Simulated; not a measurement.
# Pd3Sr, revPBE: a self-consistent calculation at fixed positions

Program: an electronic-structure code (development build), plane waves with its own PAW datasets. The cell is a known structure type with other elements put in, then strained and with its atoms displaced. It was generated, and needn't be a real material.

## Input

Lengths are in Å, energies in eV and positions fractional. Keys for the starting density, mixing and convergence are left out.

```yaml
crystal:
  lattice:
    - [4.19091, -0.047107, -0.060193]
    - [-0.047107, 4.077384, -0.001699]
    - [-0.060193, -0.001699, 4.191471]
  atoms:
    - { symbol: Pd, position: [0.063605, 0.533759, 0.433342] }
    - { symbol: Pd, position: [0.475949, 0.98524, 0.494225] }
    - { symbol: Pd, position: [0.489735, 0.489158, 0.996994] }
    - { symbol: Sr, position: [0.951895, 0.010096, 0.035592] }
kpoints:
  mp_grid: { grid: [4, 5, 4], shift: [0.0, 0.0, 0.0] }
magnetization:
  spin_polarized: false
scf:
  occupations: { method: fermi_dirac }
  lower_state_search: "off"
hamiltonian:
  pseudopotentials: { kind: paw }
  xc: revpbe
basis:
  ecutwfc: 420
```

## Result

- Free energy: -24484.4503 eV per cell, -6121.1126 eV per atom (its zero depends on the PAW datasets)
- Energy extrapolated to zero smearing: -24484.4096 eV per cell
- Valence electrons: 64
- k-points at the start of the run: 42
- Spin: not polarised

Electrons near each atom are the smooth valence density's integral over a sphere (radii in Å: Pd 1.40, Sr 1.40). The spheres may overlap, only waves up to 11 Å⁻¹ are summed, and the values aren't ionic charges.

| Atom | Electrons |
|---|---|
| Pd 1 | 17.41 |
| Pd 2 | 17.34 |
| Pd 3 | 17.33 |
| Sr 4 | 8.41 |

Long-wave Fourier components of the smooth valence density, as its integral over the cell times exp(-iG·r), in electrons:

| h k l | d, Å | Re | Im |
|---|---|---|---|
| 0 0 1 | 4.190 | -6.75 | -7.52 |
| 1 0 0 | 4.189 | -9.08 | -6.70 |
| 0 1 0 | 4.077 | -7.54 | 2.92 |
| 1 0 -1 | 3.006 | -4.00 | 11.7 |
| 1 -1 0 | 2.955 | -7.04 | 3.05 |
| 0 1 -1 | 2.924 | -9.17 | -7.26 |
| 1 0 1 | 2.921 | -7.09 | 1.30 |
| 0 1 1 | 2.920 | -7.20 | -1.39 |
| 1 1 0 | 2.889 | -4.73 | 6.32 |
| 1 -1 -1 | 2.437 | 29.9 | -3.57 |
| 1 1 -1 | 2.402 | 26.4 | -3.60 |
| 1 -1 1 | 2.393 | 31.2 | 3.69 |
| 1 1 1 | 2.356 | 30.3 | 2.25 |
| 0 0 2 | 2.095 | 23.5 | 5.67 |

This state isn't known to be the ground state.
